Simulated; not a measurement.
# As4Er2, PBE: a self-consistent calculation at fixed positions

Program: an electronic-structure code (development build), plane waves with its own PAW datasets. The cell is a known structure type with other elements put in, then strained and with its atoms displaced. It was generated, and needn't be a real material.

## Input

Lengths are in Å, energies in eV and positions fractional. Keys for the starting density, mixing and convergence are left out.

```yaml
crystal:
  lattice:
    - [4.003648, 0.099989, 0.05383]
    - [0.099989, 4.139332, -0.011795]
    - [0.112969, -0.024753, 8.516765]
  atoms:
    - { symbol: As, position: [0.001869, 0.028136, 0.963963] }
    - { symbol: As, position: [0.451382, 0.474737, 0.988584] }
    - { symbol: As, position: [0.463671, 0.056211, 0.622947] }
    - { symbol: As, position: [0.971347, 0.507821, 0.344143] }
    - { symbol: Er, position: [0.468372, 0.008684, 0.277698] }
    - { symbol: Er, position: [0.960455, 0.504059, 0.715946] }
kpoints:
  mp_grid: { grid: [5, 4, 2], shift: [0.5, 0.5, 0.5] }
magnetization:
  spin_polarized: false
scf:
  occupations: { method: fermi_dirac }
  lower_state_search: "off"
hamiltonian:
  pseudopotentials: { kind: paw }
  xc: pbe
basis:
  ecutwfc: 420
```

## Result

- Free energy: -43600.6236 eV per cell, -7266.7706 eV per atom (its zero depends on the PAW datasets)
- Energy extrapolated to zero smearing: -43600.1133 eV per cell
- Valence electrons: 104
- k-points at the start of the run: 20
- Spin: not polarised

Electrons near each atom are the smooth valence density's integral over a sphere (radii in Å: As 1.40, Er 1.40). The spheres may overlap, only waves up to 11 Å⁻¹ are summed, and the values aren't ionic charges.

| Atom | Electrons |
|---|---|
| As 1 | 13.90 |
| As 2 | 13.88 |
| As 3 | 13.96 |
| As 4 | 13.96 |
| Er 5 | 19.97 |
| Er 6 | 20.02 |

Long-wave Fourier components of the smooth valence density, as its integral over the cell times exp(-iG·r), in electrons:

| h k l | d, Å | Re | Im |
|---|---|---|---|
| 0 0 1 | 8.514 | 1.85 | 2.16 |
| 0 0 2 | 4.257 | -13.8 | 4.81 |
| 0 1 0 | 4.136 | -0.81 | -8.07 |
| 1 0 0 | 3.999 | 0.49 | -3.39 |
| 0 1 -1 | 3.730 | -3.51 | 12.3 |
| 0 1 1 | 3.710 | 1.55 | -14.6 |
| 1 0 1 | 3.658 | -1.94 | 12.8 |
| 1 0 -1 | 3.583 | 4.66 | -18.8 |
| 0 1 -2 | 2.976 | 5.23 | 1.89 |
| 0 1 2 | 2.956 | 0.18 | -7.76 |
| 1 0 2 | 2.955 | -4.84 | 6.84 |
| 1 1 0 | 2.948 | -29.2 | -2.70 |
| 1 0 -2 | 2.876 | -2.78 | -15.2 |
| 0 0 3 | 2.838 | 48.2 | 14.1 |

This state isn't known to be the ground state.
